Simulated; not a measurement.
# CdHf, r2SCANh: a self-consistent calculation at fixed positions

Program: an electronic-structure code (development build), plane waves with its own PAW datasets. The cell is a known structure type with other elements put in, then strained and with its atoms displaced. It was generated, and needn't be a real material.

## Input

Lengths are in Å, energies in eV and positions fractional. Keys for the starting density, mixing and convergence are left out.

```yaml
crystal:
  lattice:
    - [0.000963, 2.801961, 2.777484]
    - [2.793192, -0.001583, 2.780029]
    - [2.794766, 2.806081, -0.003157]
  atoms:
    - { symbol: Cd, position: [0.96596, 0.970745, 0.103441] }
    - { symbol: Hf, position: [0.444887, 0.535344, 0.587532] }
kpoints:
  mp_grid: { grid: [3, 3, 3], shift: [0, 0, 0] }
magnetization:
  spin_polarized: false
scf:
  occupations: { method: gaussian, width: 0.2848 }
hamiltonian:
  pseudopotentials: { kind: paw }
  xc: r2scanh
basis:
  ecutwfc: 500
```

## Result

The hybrid ran on the mesh above. Its free energy and density were then corrected to a 6×6×6 mesh, by adding the change that an r2SCAN run showed between the two meshes.

- Free energy: -23997.6712 eV per cell, -11998.8356 eV per atom (its zero depends on the PAW datasets)
- Valence electrons: 46
- k-points at the start of the run: 14
- Spin: not polarised

Electrons near each atom are the smooth valence density's integral over a sphere (radii in Å: Cd 1.40, Hf 1.40). The spheres may overlap, only waves up to 11 Å⁻¹ are summed, and the values aren't ionic charges.

| Atom | Electrons |
|---|---|
| Cd 1 | 19.20 |
| Hf 2 | 23.86 |

Long-wave Fourier components of the smooth valence density, as its integral over the cell times exp(-iG·r), in electrons:

| h k l | d, Å | Re | Im |
|---|---|---|---|
| 0 0 1 | 3.228 | -4.21 | 0.92 |
| 0 1 0 | 3.226 | -3.78 | 6.60 |
| 1 1 1 | 3.223 | -2.82 | 3.97 |
| 1 0 0 | 3.222 | -3.24 | -3.16 |
| 1 0 1 | 2.805 | 27.7 | -8.75 |
| 0 1 1 | 2.793 | 23.2 | -17.1 |
| 1 1 0 | 2.780 | 27.9 | 6.97 |
| 1 1 2 | 1.980 | 12.4 | -17.1 |
| 1 -1 0 | 1.978 | 19.2 | 6.76 |
| 0 1 -1 | 1.977 | 17.5 | 10.6 |
| 2 1 1 | 1.973 | 21.0 | -1.30 |
| 1 0 -1 | 1.971 | 13.4 | 16.3 |
| 1 2 1 | 1.970 | 18.6 | -7.89 |
| 1 0 2 | 1.691 | -3.72 | 0.28 |

This state isn't known to be the ground state.
